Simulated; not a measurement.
# Sb2Rb2Mn2, a composed functional: a self-consistent calculation at fixed positions

Program: an electronic-structure code (development build), plane waves with its own PAW datasets. The cell is strained, with displaced atoms. It was generated, and needn't be a real material.

## Input

Lengths are in Å, energies in eV and positions fractional. Keys for the starting density, mixing and convergence are left out.

```yaml
crystal:
  lattice:
    - [4.703042, 0.004118, -0.001935]
    - [0.004118, 4.721287, 0.005992]
    - [-0.003461, 0.010716, 8.420834]
  atoms:
    - { symbol: Sb, position: [0.084334, 0.478336, 0.159516] }
    - { symbol: Sb, position: [0.534519, 0.05929, 0.83149] }
    - { symbol: Rb, position: [0.977635, 0.564128, 0.625773] }
    - { symbol: Rb, position: [0.505548, 0.992971, 0.324137] }
    - { symbol: Mn, position: [0.021183, 0.992145, 0.002123] }
    - { symbol: Mn, position: [0.523746, 0.483614, 0.999927] }
kpoints:
  mp_grid: { grid: [4, 4, 2], shift: [0.5, 0.0, 0.0] }
magnetization:
  spin_polarized: false
scf:
  occupations: { method: fermi_dirac }
  lower_state_search: "off"
hamiltonian:
  pseudopotentials: { kind: paw }
  xc: { exchange: r2scan, correlation: pbe }
basis:
  ecutwfc: 500
```

## Result

- Free energy: -27356.4309 eV per cell, -4559.4052 eV per atom (its zero depends on the PAW datasets)
- Energy extrapolated to zero smearing: -27356.2681 eV per cell
- Valence electrons: 78
- k-points at the start of the run: 16
- Spin: not polarised

Electrons near each atom are the smooth valence density's integral over a sphere (radii in Å: Sb 1.40, Rb 1.40, Mn 1.40). The spheres may overlap, only waves up to 11 Å⁻¹ are summed, and the values aren't ionic charges.

| Atom | Electrons |
|---|---|
| Sb 1 | 13.26 |
| Sb 2 | 13.20 |
| Rb 3 | 7.48 |
| Rb 4 | 7.51 |
| Mn 5 | 14.16 |
| Mn 6 | 14.32 |

Long-wave Fourier components of the smooth valence density, as the integral over the cell of the density times exp(-iG·r), in electrons:

| h k l | d, Å | Re | Im |
|---|---|---|---|
| 0 0 1 | 8.421 | 33.8 | -1.23 |
| 0 1 0 | 4.721 | -0.17 | -3.92 |
| 1 0 0 | 4.703 | -1.39 | -2.16 |
| 0 0 2 | 4.210 | 10.1 | -2.07 |
| 0 1 1 | 4.123 | 1.21 | 4.23 |
| 0 1 -1 | 4.114 | -0.57 | -14.5 |
| 1 0 -1 | 4.107 | 5.69 | 6.34 |
| 1 0 1 | 4.105 | -8.76 | -10.9 |
| 1 1 0 | 3.335 | -4.28 | 8.95 |
| 1 -1 0 | 3.329 | -4.42 | -2.31 |
| 0 1 2 | 3.146 | 0.15 | 24.4 |
| 0 1 -2 | 3.138 | -6.46 | -21.3 |
| 1 0 -2 | 3.138 | 9.35 | 24.0 |
| 1 0 2 | 3.136 | -1.54 | -22.0 |

This state isn't known to be the ground state. Spin polarisation was switched off, and a magnetic state may lie much lower.
